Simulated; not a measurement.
# Pb2Au4, a composed functional: a self-consistent calculation at fixed positions

Program: an electronic-structure code (development build), plane waves with its own PAW datasets. The cell is strained, with displaced atoms. It was generated, and needn't be a real material.

## Input

Lengths are in Å, energies in eV and positions fractional. Keys for the starting density, mixing and convergence are left out.

```yaml
crystal:
  lattice:
    - [-0.047209, 3.90792, 3.959568]
    - [4.034621, -0.005851, 3.91821]
    - [4.050824, 3.882766, -0.022055]
  atoms:
    - { symbol: Pb, position: [0.087908, 0.935222, 0.946614] }
    - { symbol: Pb, position: [0.247392, 0.247524, 0.263804] }
    - { symbol: Au, position: [0.612398, 0.639005, 0.621564] }
    - { symbol: Au, position: [0.096002, 0.548398, 0.661924] }
    - { symbol: Au, position: [0.728633, 0.621348, 0.030107] }
    - { symbol: Au, position: [0.628232, 0.107038, 0.623256] }
kpoints:
  mp_grid: { grid: [4, 4, 4], shift: [0.5, 0.5, 0.0] }
magnetization:
  spin_polarized: false
scf:
  occupations: { method: gaussian, width: 0.0918 }
  lower_state_search: "off"
hamiltonian:
  pseudopotentials: { kind: paw }
  xc: { exchange: { rpw86: 0.59, rpbe: 0.41 }, correlation: lyp }
basis:
  ecutwfc: 420
```

## Result

- Free energy: -76639.2604 eV per cell, -12773.2101 eV per atom (its zero depends on the PAW datasets)
- Energy extrapolated to zero smearing: -76639.2572 eV per cell
- Valence electrons: 104
- k-points at the start of the run: 32
- Spin: not polarised

Electrons near each atom are the smooth valence density's integral over a sphere (radii in Å: Pb 1.40, Au 1.40). The spheres may overlap, only waves up to 11 Å⁻¹ are summed, and the values aren't ionic charges.

| Atom | Electrons |
|---|---|
| Pb 1 | 12.08 |
| Pb 2 | 12.03 |
| Au 3 | 18.02 |
| Au 4 | 18.41 |
| Au 5 | 18.45 |
| Au 6 | 18.00 |

Long-wave Fourier components of the smooth valence density, as its integral over the cell times exp(-iG·r), in electrons:

| h k l | d, Å | Re | Im |
|---|---|---|---|
| 1 0 0 | 4.627 | -2.71 | 11.7 |
| 0 0 1 | 4.588 | -6.12 | 24.4 |
| 0 1 0 | 4.564 | -13.8 | 11.0 |
| 1 1 1 | 4.556 | -4.68 | -13.4 |
| 0 1 1 | 4.066 | -10.0 | 4.86 |
| 1 1 0 | 3.950 | -18.6 | -2.01 |
| 1 0 1 | 3.898 | 2.60 | -1.35 |
| 1 0 -1 | 2.856 | 20.1 | 1.70 |
| 1 -1 0 | 2.825 | 8.99 | -6.04 |
| 1 2 1 | 2.811 | 8.63 | 10.7 |
| 1 1 2 | 2.803 | 14.3 | -0.32 |
| 2 1 1 | 2.781 | 12.8 | -16.0 |
| 0 1 -1 | 2.768 | 12.6 | 11.9 |
| 1 -1 -1 | 2.453 | 18.7 | 0.09 |

This state isn't known to be the ground state.
